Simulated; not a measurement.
# F6Rb2Th, a composed functional: a self-consistent calculation at fixed positions

Program: an electronic-structure code (development build), plane waves with its own PAW datasets. The cell is strained, with displaced atoms. It was generated, and needn't be a real material.

## Input

Lengths are in Å, energies in eV and positions fractional. Keys for the starting density, mixing and convergence are left out.

```yaml
crystal:
  lattice:
    - [3.373149, 5.862859, -0.041913]
    - [-3.418225, 5.888884, -0.0148]
    - [-0.015159, -0.018308, 3.832212]
  atoms:
    - { symbol: F, position: [0.243332, 0.748214, 0.556226] }
    - { symbol: F, position: [0.767783, 0.01073, 0.530394] }
    - { symbol: F, position: [0.960024, 0.253723, 0.526749] }
    - { symbol: Rb, position: [0.3182, 0.366186, 0.547806] }
    - { symbol: Rb, position: [0.698387, 0.615739, 0.543346] }
    - { symbol: F, position: [0.615613, 0.351942, 0.982897] }
    - { symbol: F, position: [0.428561, 0.934081, 0.999986] }
    - { symbol: F, position: [0.986393, 0.635088, 0.088624] }
    - { symbol: Th, position: [0.99267, 0.949306, 0.953515] }
kpoints:
  mp_grid: { grid: [3, 3, 5], shift: [0.0, 0.0, 0.0] }
magnetization:
  spin_polarized: false
scf:
  occupations: { method: fermi_dirac }
  lower_state_search: "off"
hamiltonian:
  pseudopotentials: { kind: paw }
  xc: { exchange: r2scan, correlation: pbe }
basis:
  ecutwfc: 500
```

## Result

- Free energy: -24670.3219 eV per cell, -2741.1469 eV per atom (its zero depends on the PAW datasets)
- Energy extrapolated to zero smearing: -24670.3219 eV per cell
- Valence electrons: 72
- k-points at the start of the run: 23
- Spin: not polarised

Electrons near each atom are the smooth valence density's integral over a sphere (radii in Å: F 0.96, Rb 1.40, Th 1.40). The spheres may overlap, only waves up to 11 Å⁻¹ are summed, and the values aren't ionic charges.

| Atom | Electrons |
|---|---|
| F 1 | 6.80 |
| F 2 | 6.81 |
| F 3 | 6.76 |
| Rb 4 | 7.55 |
| Rb 5 | 7.61 |
| F 6 | 6.73 |
| F 7 | 6.70 |
| F 8 | 6.78 |
| Th 9 | 8.47 |

Long-wave Fourier components of the smooth valence density, as its integral over the cell times exp(-iG·r), in electrons:

| h k l | d, Å | Re | Im |
|---|---|---|---|
| 0 1 0 | 5.900 | 2.01 | 3.84 |
| 1 1 0 | 5.875 | 8.78 | 3.99 |
| 1 0 0 | 5.860 | 5.97 | 4.43 |
| 0 0 1 | 3.832 | -5.41 | 6.45 |
| 1 2 0 | 3.405 | 3.51 | -3.17 |
| 1 -1 0 | 3.396 | -3.70 | -1.83 |
| 2 1 0 | 3.382 | 3.55 | 4.58 |
| 1 0 -1 | 3.224 | -4.24 | 2.13 |
| 1 1 -1 | 3.224 | -3.11 | -3.93 |
| 0 1 1 | 3.217 | 5.00 | 5.75 |
| 0 1 -1 | 3.211 | 1.72 | 1.63 |
| 1 1 1 | 3.196 | -0.77 | 6.74 |
| 1 0 1 | 3.190 | -3.25 | -1.94 |
| 0 2 0 | 2.950 | -1.16 | 5.59 |

This state isn't known to be the ground state.
